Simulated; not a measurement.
# O8V2In2, a composed functional: a self-consistent calculation at fixed positions

Program: an electronic-structure code (development build), plane waves with its own PAW datasets. The cell is a slab in vacuum. It was generated, and needn't be a real material.

## Input

Lengths are in Å, energies in eV and positions fractional. Keys for the starting density, mixing and convergence are left out.

```yaml
crystal:
  lattice:
    - [5.189139, 0.0, 0.0]
    - [-1.924655, -4.827938, 0.0]
    - [0.0, 0.0, 22.31639693]
  atoms:
    - { symbol: O, position: [0.253105, 0.753763, 0.40853612] }
    - { symbol: O, position: [0.757825, 0.258058, 0.55702536] }
    - { symbol: O, position: [0.750115, 0.25014, 0.38088586] }
    - { symbol: O, position: [0.245274, 0.74581, 0.53197376] }
    - { symbol: V, position: [0.372507, 0.639483, 0.46965487], spin: 2.0 }
    - { symbol: V, position: [0.630261, 0.360924, 0.61843704], spin: -2.0 }
    - { symbol: O, position: [0.742593, 0.783551, 0.46944195] }
    - { symbol: O, position: [0.269914, 0.225926, 0.61903281] }
    - { symbol: O, position: [0.780494, 0.734781, 0.61911414] }
    - { symbol: O, position: [0.215759, 0.259819, 0.46925879] }
    - { symbol: In, position: [0.000865, 0.002687, 0.39430301] }
    - { symbol: In, position: [0.995863, 0.995183, 0.54485663] }
kpoints:
  mp_grid: { grid: [4, 4, 1], shift: [0.5, 0.5, 0.0] }
magnetization:
  spin_polarized: true
scf:
  occupations: { method: fermi_dirac }
hamiltonian:
  pseudopotentials: { kind: paw }
  xc: { exchange: rpw86, correlation: lda }
efield:
  axis: 3
  dipole_correction: true
  amplitude: 0.229
basis:
  ecutwfc: 420
```

## Result

- Free energy: -21970.6125 eV per cell, -1830.8844 eV per atom (its zero depends on the PAW datasets)
- Energy extrapolated to zero smearing: -21970.5365 eV per cell
- Valence electrons: 100
- k-points at the start of the run: 8
- Spin: collinear
- Total spin moment of the cell: about 0.0 μB

Electrons near each atom are the smooth valence density's integral over a sphere (radii in Å: O 0.95, V 1.40, In 1.40). The spheres may overlap, only waves up to 11 Å⁻¹ are summed, and the values aren't ionic charges. The spin moments are the program's own, from other spheres that don't overlap.

| Atom | Electrons | Spin moment, μB |
|---|---|---|
| O 1 | 5.69 | 0.01 |
| O 2 | 5.70 | 0.01 |
| O 3 | 5.35 | 0.42 |
| O 4 | 5.69 | 0.00 |
| V 5 | 14.17 | 0.00 |
| V 6 | 13.56 | -0.27 |
| O 7 | 5.75 | 0.00 |
| O 8 | 5.65 | 0.01 |
| O 9 | 5.62 | 0.01 |
| O 10 | 5.72 | 0.00 |
| In 11 | 11.35 | -0.01 |
| In 12 | 11.47 | 0.00 |

Long-wave Fourier components of the smooth valence density, as its integral over the cell times exp(-iG·r), in electrons:

| h k l | d, Å | Re | Im |
|---|---|---|---|
| 0 0 1 | 22.316 | -85.8 | 3.67 |
| 0 0 2 | 11.158 | 50.5 | -4.58 |
| 0 0 3 | 7.439 | -11.1 | 1.91 |
| 0 0 4 | 5.579 | -15.4 | 2.64 |
| 0 1 0 | 4.828 | 7.40 | 0.10 |
| 1 0 0 | 4.820 | 7.20 | 0.38 |
| 0 1 1 | 4.719 | -0.17 | -9.46 |
| 0 1 -1 | 4.719 | -13.0 | 3.79 |
| 1 0 1 | 4.712 | -12.9 | -4.16 |
| 1 0 -1 | 4.712 | -0.10 | 8.66 |
| 0 0 5 | 4.463 | 21.2 | -6.07 |
| 0 1 2 | 4.431 | -6.51 | 17.8 |
| 0 1 -2 | 4.431 | 15.2 | 0.69 |
| 1 0 2 | 4.425 | 15.3 | -0.35 |

This state isn't known to be the ground state.
